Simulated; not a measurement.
# EuC4O4, a composed functional: a self-consistent calculation at fixed positions

Program: an electronic-structure code (development build), plane waves with its own PAW datasets. The system is an isolated atom, molecule or cluster in a periodic box.

## Input

Lengths are in Å, energies in eV and positions fractional. Keys for the starting density, mixing and convergence are left out.

```yaml
crystal:
  lattice:
    - [13.491842, 0.0, 0.0]
    - [0.0, 13.853417, 0.0]
    - [0.0, 0.0, 14.079745]
  atoms:
    - { symbol: Eu, position: [0.433357295, 0.535293903, 0.536405341] }
    - { symbol: C, position: [0.617566535, 0.512202658, 0.597942116] }
    - { symbol: O, position: [0.695044145, 0.502989557, 0.618054433] }
    - { symbol: C, position: [0.345704346, 0.373497423, 0.533946565] }
    - { symbol: O, position: [0.304955855, 0.296996491, 0.532581277] }
    - { symbol: C, position: [0.437186952, 0.611126454, 0.371679235] }
    - { symbol: O, position: [0.427975597, 0.645940675, 0.292222352] }
    - { symbol: C, position: [0.348371606, 0.647618649, 0.655409268] }
    - { symbol: O, position: [0.305782375, 0.703003509, 0.707777648] }
kpoints:
  mp_grid: { grid: [1, 1, 1], shift: [0.0, 0.0, 0.0] }
magnetization:
  spin_polarized: false
scf:
  occupations: { method: fermi_dirac, width: 0.0327 }
hamiltonian:
  pseudopotentials: { kind: paw }
  xc: { exchange: r2scan, correlation: pbe }
total_charge: -1
basis:
  ecutwfc: 500
```

## Result

- Free energy: -12045.9856 eV per cell, -1338.4428 eV per atom (its zero depends on the PAW datasets)
- Energy extrapolated to zero smearing: -12045.9361 eV per cell
- Valence electrons: 58
- k-points at the start of the run: 1
- Spin: not polarised

Electrons near each atom are the smooth valence density's integral over a sphere (radii in Å: Eu 1.40, C 1.06, O 0.95). The spheres may overlap, only waves up to 11 Å⁻¹ are summed, and the values aren't ionic charges.

| Atom | Electrons |
|---|---|
| Eu 1 | 14.79 |
| C 2 | 5.07 |
| O 3 | 6.15 |
| C 4 | 4.54 |
| O 5 | 5.95 |
| C 6 | 4.39 |
| O 7 | 5.90 |
| C 8 | 4.46 |
| O 9 | 5.93 |

Long-wave Fourier components of the smooth valence density, as its integral over the cell times exp(-iG·r), in electrons:

| h k l | d, Å | Re | Im |
|---|---|---|---|
| 0 0 1 | 14.080 | -41.6 | 12.5 |
| 0 1 0 | 13.853 | -41.3 | 11.8 |
| 1 0 0 | 13.492 | -37.6 | -20.5 |
| 0 1 1 | 9.875 | 30.6 | -10.1 |
| 0 1 -1 | 9.875 | 32.6 | 6.98 |
| 1 0 1 | 9.741 | 30.0 | 10.4 |
| 1 0 -1 | 9.741 | 25.1 | 16.8 |
| 1 1 0 | 9.665 | 33.3 | -2.06 |
| 1 -1 0 | 9.665 | 24.5 | 18.5 |
| 1 1 1 | 7.968 | -20.2 | 3.96 |
| 1 1 -1 | 7.968 | -20.2 | -8.28 |
| 1 -1 1 | 7.968 | -20.4 | -10.1 |
| 1 -1 -1 | 7.968 | -29.3 | -10.1 |
| 0 0 2 | 7.040 | 12.1 | -19.3 |

A later search on this cell and these settings reached a state 1.2 meV per atom lower, so the state above isn't the ground state.
